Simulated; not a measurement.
# Al2B2O6, r2SCAN: a self-consistent calculation at fixed positions

Program: an electronic-structure code (development build), plane waves with its own PAW datasets. The cell is strained, with displaced atoms. It was generated, and needn't be a real material.

## Input

Lengths are in Å, energies in eV and positions fractional. Keys for the starting density, mixing and convergence are left out.

```yaml
crystal:
  lattice:
    - [4.53683, -0.124436, 0.054095]
    - [-2.37618, 4.068547, -0.045888]
    - [-2.248813, 1.375331, 4.471103]
  atoms:
    - { symbol: Al, position: [0.005748, 0.999567, 0.981095] }
    - { symbol: Al, position: [0.495413, 0.50005, 0.491314] }
    - { symbol: B, position: [0.246123, 0.741506, 0.758299] }
    - { symbol: B, position: [0.751102, 0.240149, 0.251741] }
    - { symbol: O, position: [0.92143, 0.758357, 0.748933] }
    - { symbol: O, position: [0.256131, 0.445957, 0.740785] }
    - { symbol: O, position: [0.559566, 0.059148, 0.747952] }
    - { symbol: O, position: [0.052852, 0.242632, 0.260386] }
    - { symbol: O, position: [0.721556, 0.55952, 0.249594] }
    - { symbol: O, position: [0.447758, 0.945478, 0.247763] }
kpoints:
  mp_grid: { grid: [5, 5, 4], shift: [0.5, 0.5, 0.5] }
magnetization:
  spin_polarized: false
scf:
  occupations: { method: fermi_dirac }
  lower_state_search: "off"
hamiltonian:
  pseudopotentials: { kind: paw }
  xc: r2scan
basis:
  ecutwfc: 500
```

## Result

- Free energy: -4818.0248 eV per cell, -481.8025 eV per atom (its zero depends on the PAW datasets)
- Energy extrapolated to zero smearing: -4818.0248 eV per cell
- Valence electrons: 48
- k-points at the start of the run: 50
- Spin: not polarised

Electrons near each atom are the smooth valence density's integral over a sphere (radii in Å: Al 1.40, B 1.15, O 0.95). The spheres may overlap, only waves up to 11 Å⁻¹ are summed, and the values aren't ionic charges.

| Atom | Electrons |
|---|---|
| Al 1 | 3.36 |
| Al 2 | 3.73 |
| B 3 | 4.36 |
| B 4 | 4.95 |
| O 5 | 5.96 |
| O 6 | 5.96 |
| O 7 | 5.95 |
| O 8 | 6.02 |
| O 9 | 5.90 |
| O 10 | 6.02 |

Long-wave Fourier components of the smooth valence density, as its integral over the cell times exp(-iG·r), in electrons:

| h k l | d, Å | Re | Im |
|---|---|---|---|
| 0 0 1 | 4.503 | -0.63 | 0.03 |
| 0 1 0 | 3.846 | 0.52 | 0.02 |
| 1 -1 -1 | 3.842 | -0.46 | -0.67 |
| 1 0 0 | 3.722 | -1.35 | 0.89 |
| 1 -1 0 | 3.506 | -2.42 | 0.96 |
| 0 1 1 | 3.430 | -4.04 | 0.45 |
| 1 0 -1 | 3.325 | -4.10 | -0.32 |
| 0 1 -1 | 2.592 | 4.72 | 0.53 |
| 1 0 1 | 2.561 | 3.67 | 0.68 |
| 1 -1 -2 | 2.558 | 2.93 | -0.94 |
| 1 -2 -1 | 2.355 | -9.59 | -0.93 |
| 1 -1 1 | 2.273 | -0.11 | -0.39 |
| 2 -1 -1 | 2.265 | -10.0 | -1.42 |
| 0 0 2 | 2.252 | -22.8 | -0.05 |

This state isn't known to be the ground state.
